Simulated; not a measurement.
# Co2Se2, LDA with spin-orbit coupling: a self-consistent calculation at fixed positions

Program: an electronic-structure code (development build), plane waves with its own PAW datasets. The cell is a known structure type with other elements put in, then strained and with its atoms displaced. It was generated, and needn't be a real material.

## Input

Lengths are in Å, energies in eV and positions fractional. Keys for the starting density, mixing and convergence are left out.

```yaml
crystal:
  lattice:
    - [3.445056, -0.004368, -0.015639]
    - [-1.726311, 3.054389, 0.028136]
    - [-0.023849, 0.035777, 5.325747]
  atoms:
    - { symbol: Co, position: [0.968225, 0.022694, 0.036695], spin: 3, spin_axis: [0.44481, 0.00546, 0.89561] }
    - { symbol: Co, position: [0.98105, 0.970127, 0.51657], spin: 3, spin_axis: [0.44959, -0.00655, -0.89321] }
    - { symbol: Se, position: [0.409675, 0.754395, 0.254112] }
    - { symbol: Se, position: [0.655122, 0.343576, 0.785859] }
kpoints:
  mp_grid: { grid: [6, 6, 4], shift: [0.0, 0.0, 0.0] }
magnetization:
  noncollinear: true
  spin_orbit: true
scf:
  occupations: { method: fermi_dirac, width: 0.0168 }
hamiltonian:
  pseudopotentials: { kind: paw_fr }
  xc: lda
basis:
  ecutwfc: 420
```

## Result

- Free energy: -20893.0468 eV per cell, -5223.2617 eV per atom (its zero depends on the PAW datasets)
- Energy extrapolated to zero smearing: -20893.0448 eV per cell
- Valence electrons: 66
- k-points at the start of the run: 144
- Spin: spinor wavefunctions
- Total spin moment of the cell: about (0.1, 0.0, -0.1) μB

Electrons near each atom are the smooth valence density's integral over a sphere (radii in Å: Co 1.39, Se 1.40). The spheres may overlap, only waves up to 11 Å⁻¹ are summed, and the values aren't ionic charges. The spin moments are the program's own, under a smooth weight round each atom that overlaps its neighbours', so an atom can show some of a neighbour's spin and they needn't add up to the total.

| Atom | Electrons | Spin moment (x, y, z), μB |
|---|---|---|
| Co 1 | 17.47 | 0.02, 0.00, -0.01 |
| Co 2 | 17.03 | 0.04, 0.01, -0.03 |
| Se 3 | 15.62 | 0.00, 0.00, 0.00 |
| Se 4 | 15.32 | 0.00, 0.00, 0.00 |

Long-wave Fourier components of the smooth valence density, as the integral over the cell of the density times exp(-iG·r), in electrons:

| h k l | d, Å | Re | Im |
|---|---|---|---|
| 0 0 1 | 5.325 | 2.42 | -2.26 |
| 0 1 0 | 3.052 | 19.3 | 2.44 |
| 1 -1 0 | 3.003 | 14.3 | 2.34 |
| 1 0 0 | 2.997 | 9.69 | 7.23 |
| 0 1 1 | 2.663 | 16.1 | -13.2 |
| 0 0 2 | 2.663 | 3.24 | -2.87 |
| 0 1 -1 | 2.633 | -18.7 | 1.19 |
| 1 -1 -1 | 2.632 | -19.7 | 1.85 |
| 1 0 -1 | 2.613 | 11.4 | 1.37 |
| 1 0 1 | 2.610 | -14.2 | 4.33 |
| 1 -1 1 | 2.600 | 16.4 | 2.97 |
| 0 1 2 | 2.020 | 23.8 | -9.51 |
| 1 -1 -2 | 2.007 | 20.4 | 9.83 |
| 0 1 -2 | 1.993 | 19.1 | 6.64 |

This state isn't known to be the ground state.
